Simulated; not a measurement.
# Sr2Ag2As2, PBE: a self-consistent calculation at fixed positions

Program: an electronic-structure code (development build), plane waves with its own PAW datasets. The cell is a slab in vacuum. It was generated, and needn't be a real material.

## Input

Lengths are in Å, energies in eV and positions fractional. Keys for the starting density, mixing and convergence are left out.

```yaml
crystal:
  lattice:
    - [4.334538, 0.0, 0.0]
    - [-0.534409, 8.049463, 0.0]
    - [0.0, 0.0, 21.05575675]
  atoms:
    - { symbol: Sr, position: [0.950711, 0.991187, 0.43789757] }
    - { symbol: Sr, position: [0.963716, 0.486422, 0.43785439] }
    - { symbol: Ag, position: [0.427031, 0.778155, 0.4988518] }
    - { symbol: Ag, position: [0.927453, 0.258742, 0.56214561] }
    - { symbol: As, position: [0.438676, 0.264341, 0.50433576] }
    - { symbol: As, position: [0.977088, 0.750372, 0.56043951] }
kpoints:
  mp_grid: { grid: [4, 3, 1], shift: [0.5, 0.0, 0.0] }
magnetization:
  spin_polarized: false
scf:
  occupations: { method: fermi_dirac }
hamiltonian:
  pseudopotentials: { kind: paw }
  xc: pbe
basis:
  ecutwfc: 420
```

## Result

- Free energy: -31981.0579 eV per cell, -5330.1763 eV per atom (its zero depends on the PAW datasets)
- Energy extrapolated to zero smearing: -31980.9600 eV per cell
- Valence electrons: 88
- k-points at the start of the run: 6
- Spin: not polarised

Electrons near each atom are the smooth valence density's integral over a sphere (radii in Å: Sr 1.40, Ag 1.40, As 1.40). The spheres may overlap, only waves up to 11 Å⁻¹ are summed, and the values aren't ionic charges.

| Atom | Electrons |
|---|---|
| Sr 1 | 8.03 |
| Sr 2 | 8.03 |
| Ag 3 | 18.19 |
| Ag 4 | 18.06 |
| As 5 | 14.09 |
| As 6 | 13.93 |

Long-wave Fourier components of the smooth valence density, as its integral over the cell times exp(-iG·r), in electrons:

| h k l | d, Å | Re | Im |
|---|---|---|---|
| 0 0 1 | 21.056 | -83.0 | 5.66 |
| 0 0 2 | 10.528 | 69.4 | -10.6 |
| 0 1 0 | 8.050 | 0.94 | -0.39 |
| 0 1 1 | 7.519 | 0.91 | -0.35 |
| 0 1 -1 | 7.519 | -2.90 | 0.48 |
| 0 0 3 | 7.019 | -50.7 | 14.1 |
| 0 1 2 | 6.394 | -2.32 | 1.60 |
| 0 1 -2 | 6.394 | 4.65 | 0.08 |
| 0 1 3 | 5.290 | 3.10 | -3.12 |
| 0 1 -3 | 5.290 | -5.89 | -1.17 |
| 0 0 4 | 5.264 | 30.8 | -15.5 |
| 0 1 4 | 4.405 | -3.21 | 4.57 |
| 0 1 -4 | 4.405 | 6.45 | 2.51 |
| 1 0 0 | 4.325 | 12.8 | 0.41 |

This state isn't known to be the ground state.
